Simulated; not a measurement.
# K2C2F4, BLYP: a self-consistent calculation at fixed positions

Program: an electronic-structure code (development build), plane waves with its own PAW datasets. The cell is a known structure type with other elements put in, then strained and with its atoms displaced. It was generated, and needn't be a real material.

## Input

Lengths are in Å, energies in eV and positions fractional. Keys for the starting density, mixing and convergence are left out.

```yaml
crystal:
  lattice:
    - [-2.872592, 2.889752, 3.540215]
    - [2.642944, -2.8384, 3.306254]
    - [3.024571, 2.990378, -3.497459]
  atoms:
    - { symbol: K, position: [0.264474, 0.270887, 0.020439] }
    - { symbol: K, position: [0.747225, 0.755414, 0.00893] }
    - { symbol: C, position: [0.47947, 0.976511, 0.479542] }
    - { symbol: C, position: [0.991079, 0.487565, 0.48165] }
    - { symbol: F, position: [0.645218, 0.148767, 0.795159] }
    - { symbol: F, position: [0.156502, 0.366699, 0.511145] }
    - { symbol: F, position: [0.36508, 0.856911, 0.204595] }
    - { symbol: F, position: [0.854502, 0.639857, 0.483437] }
kpoints:
  mp_grid: { grid: [4, 4, 4], shift: [0.5, 0.5, 0.5] }
magnetization:
  spin_polarized: false
scf:
  occupations: { method: fermi_dirac }
  lower_state_search: "off"
hamiltonian:
  pseudopotentials: { kind: paw }
  xc: blyp
basis:
  ecutwfc: 420
```

## Result

- Free energy: -6813.4052 eV per cell, -851.6757 eV per atom (its zero depends on the PAW datasets)
- Energy extrapolated to zero smearing: -6813.2825 eV per cell
- Valence electrons: 54
- k-points at the start of the run: 32
- Spin: not polarised

Electrons near each atom are the smooth valence density's integral over a sphere (radii in Å: K 1.40, C 1.06, F 0.96). The spheres may overlap, only waves up to 11 Å⁻¹ are summed, and the values aren't ionic charges.

| Atom | Electrons |
|---|---|
| K 1 | 7.89 |
| K 2 | 7.89 |
| C 3 | 5.76 |
| C 4 | 6.76 |
| F 5 | 6.89 |
| F 6 | 7.10 |
| F 7 | 7.10 |
| F 8 | 7.11 |

Long-wave Fourier components of the smooth valence density, as its integral over the cell times exp(-iG·r), in electrons:

| h k l | d, Å | Re | Im |
|---|---|---|---|
| 1 0 -1 | 4.508 | -1.22 | 0.52 |
| 1 0 0 | 4.493 | -1.47 | -0.07 |
| 0 1 -1 | 4.416 | -0.35 | -0.44 |
| 0 1 0 | 4.217 | -1.09 | 0.17 |
| 0 0 1 | 4.186 | -1.91 | -2.16 |
| 1 -1 0 | 3.968 | -2.64 | 0.86 |
| 1 1 -1 | 3.417 | 16.1 | -0.33 |
| 1 -1 1 | 2.937 | 8.17 | 0.11 |
| 1 -1 -1 | 2.826 | 8.58 | 0.68 |
| 1 1 -2 | 2.697 | -19.3 | -0.03 |
| 2 0 -1 | 2.669 | -20.2 | -0.24 |
| 1 1 0 | 2.599 | -19.4 | 0.40 |
| 0 2 -1 | 2.516 | -19.0 | 0.19 |
| 0 1 -2 | 2.496 | -13.5 | 0.73 |

This state isn't known to be the ground state.
